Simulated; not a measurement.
# LaIr3B2, LDA: a self-consistent calculation at fixed positions

Program: an electronic-structure code (development build), plane waves with its own PAW datasets. The cell is strained, with displaced atoms. It was generated, and needn't be a real material.

## Input

Lengths are in Å, energies in eV and positions fractional. Keys for the starting density, mixing and convergence are left out.

```yaml
crystal:
  lattice:
    - [5.592393, 0.019451, 0.013738]
    - [-2.779352, 4.907137, -0.015684]
    - [0.007723, -0.005722, 3.178124]
  atoms:
    - { symbol: La, position: [0.001969, 0.049069, 0.083074] }
    - { symbol: Ir, position: [0.505247, 0.027923, 0.535624] }
    - { symbol: Ir, position: [0.549718, 0.536942, 0.492007] }
    - { symbol: Ir, position: [0.965466, 0.464162, 0.512303] }
    - { symbol: B, position: [0.300806, 0.652897, 0.951742] }
    - { symbol: B, position: [0.660611, 0.315055, 0.984096] }
kpoints:
  mp_grid: { grid: [4, 4, 6], shift: [0.5, 0.5, 0.0] }
magnetization:
  spin_polarized: false
scf:
  occupations: { method: gaussian, width: 0.1321 }
  lower_state_search: "off"
hamiltonian:
  pseudopotentials: { kind: paw }
  xc: lda
basis:
  ecutwfc: 420
```

## Result

- Free energy: -41367.8633 eV per cell, -6894.6439 eV per atom (its zero depends on the PAW datasets)
- Energy extrapolated to zero smearing: -41367.8473 eV per cell
- Valence electrons: 68
- k-points at the start of the run: 48
- Spin: not polarised

Electrons near each atom are the smooth valence density's integral over a sphere (radii in Å: La 1.40, Ir 1.40, B 1.15). The spheres may overlap, only waves up to 11 Å⁻¹ are summed, and the values aren't ionic charges.

| Atom | Electrons |
|---|---|
| La 1 | 8.41 |
| Ir 2 | 16.31 |
| Ir 3 | 16.12 |
| Ir 4 | 16.43 |
| B 5 | 2.77 |
| B 6 | 3.34 |

Long-wave Fourier components of the smooth valence density, as its integral over the cell times exp(-iG·r), in electrons:

| h k l | d, Å | Re | Im |
|---|---|---|---|
| 0 1 0 | 4.917 | -8.45 | -4.79 |
| 1 0 0 | 4.876 | -7.99 | 7.35 |
| 1 -1 0 | 4.847 | -9.26 | -0.86 |
| 0 0 1 | 3.178 | -24.4 | 1.05 |
| 1 1 0 | 2.836 | -4.03 | -7.48 |
| 1 -2 0 | 2.819 | -3.88 | -4.72 |
| 2 -1 0 | 2.796 | -2.90 | 3.98 |
| 0 1 -1 | 2.674 | 10.3 | 0.53 |
| 1 0 1 | 2.665 | 10.3 | -7.61 |
| 1 -1 1 | 2.665 | 10.4 | -2.36 |
| 0 1 1 | 2.665 | 10.2 | 0.34 |
| 1 0 -1 | 2.659 | 9.99 | -2.27 |
| 1 -1 -1 | 2.650 | 9.22 | 7.39 |
| 0 2 0 | 2.458 | 22.6 | -4.49 |

This state isn't known to be the ground state.
